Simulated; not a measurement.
# Zn3Cr, a composed functional: a self-consistent calculation at fixed positions

Program: an electronic-structure code (development build), plane waves with its own PAW datasets. The cell is a slab in vacuum. It was generated, and needn't be a real material.

## Input

Lengths are in Å, energies in eV and positions fractional. Keys for the starting density, mixing and convergence are left out.

```yaml
crystal:
  lattice:
    - [3.628615, 0.0, 0.0]
    - [0.002883, -3.632499, 0.0]
    - [0.0, 0.0, 16.314397]
  atoms:
    - { symbol: Zn, position: [0.509041, 0.015637, 0.169996] }
    - { symbol: Zn, position: [0.961963, 0.471133, 0.163327] }
    - { symbol: Zn, position: [0.501439, 0.523803, 0.056205] }
    - { symbol: Cr, position: [0.000954, 0.997777, 0.053326] }
kpoints:
  mp_grid: { grid: [5, 5, 1], shift: [0.5, 0.0, 0.0] }
magnetization:
  spin_polarized: false
scf:
  occupations: { method: gaussian, width: 0.0222 }
  lower_state_search: "off"
hamiltonian:
  pseudopotentials: { kind: paw }
  xc: { exchange: { rpbe: 0.29, pbe: 0.71 }, correlation: pbe }
basis:
  ecutwfc: 420
```

## Result

- Free energy: -13337.0098 eV per cell, -3334.2524 eV per atom (its zero depends on the PAW datasets)
- Energy extrapolated to zero smearing: -13337.0076 eV per cell
- Valence electrons: 50
- k-points at the start of the run: 13
- Spin: not polarised

Electrons near each atom are the smooth valence density's integral over a sphere (radii in Å: Zn 1.40, Cr 1.40). The spheres may overlap, only waves up to 11 Å⁻¹ are summed, and the values aren't ionic charges.

| Atom | Electrons |
|---|---|
| Zn 1 | 11.46 |
| Zn 2 | 11.55 |
| Zn 3 | 11.61 |
| Cr 4 | 13.29 |

Long-wave Fourier components of the smooth valence density, as its integral over the cell times exp(-iG·r), in electrons:

| h k l | d, Å | Re | Im |
|---|---|---|---|
| 0 0 1 | 16.314 | 35.9 | -29.1 |
| 0 0 2 | 8.157 | 7.64 | -35.1 |
| 0 0 3 | 5.438 | -9.41 | -19.7 |
| 0 0 4 | 4.079 | -5.79 | -3.78 |
| 0 1 0 | 3.632 | 1.32 | -1.05 |
| 1 0 0 | 3.629 | 0.90 | 2.76 |
| 0 1 1 | 3.546 | -0.80 | -0.46 |
| 0 1 -1 | 3.546 | 2.58 | 0.73 |
| 1 0 1 | 3.542 | 3.62 | 1.51 |
| 1 0 -1 | 3.542 | -1.06 | 1.30 |
| 0 1 2 | 3.318 | -0.89 | 2.05 |
| 0 1 -2 | 3.318 | 1.55 | 2.64 |
| 1 0 2 | 3.315 | 4.00 | -1.90 |
| 1 0 -2 | 3.315 | -0.64 | -0.57 |

This state isn't known to be the ground state.
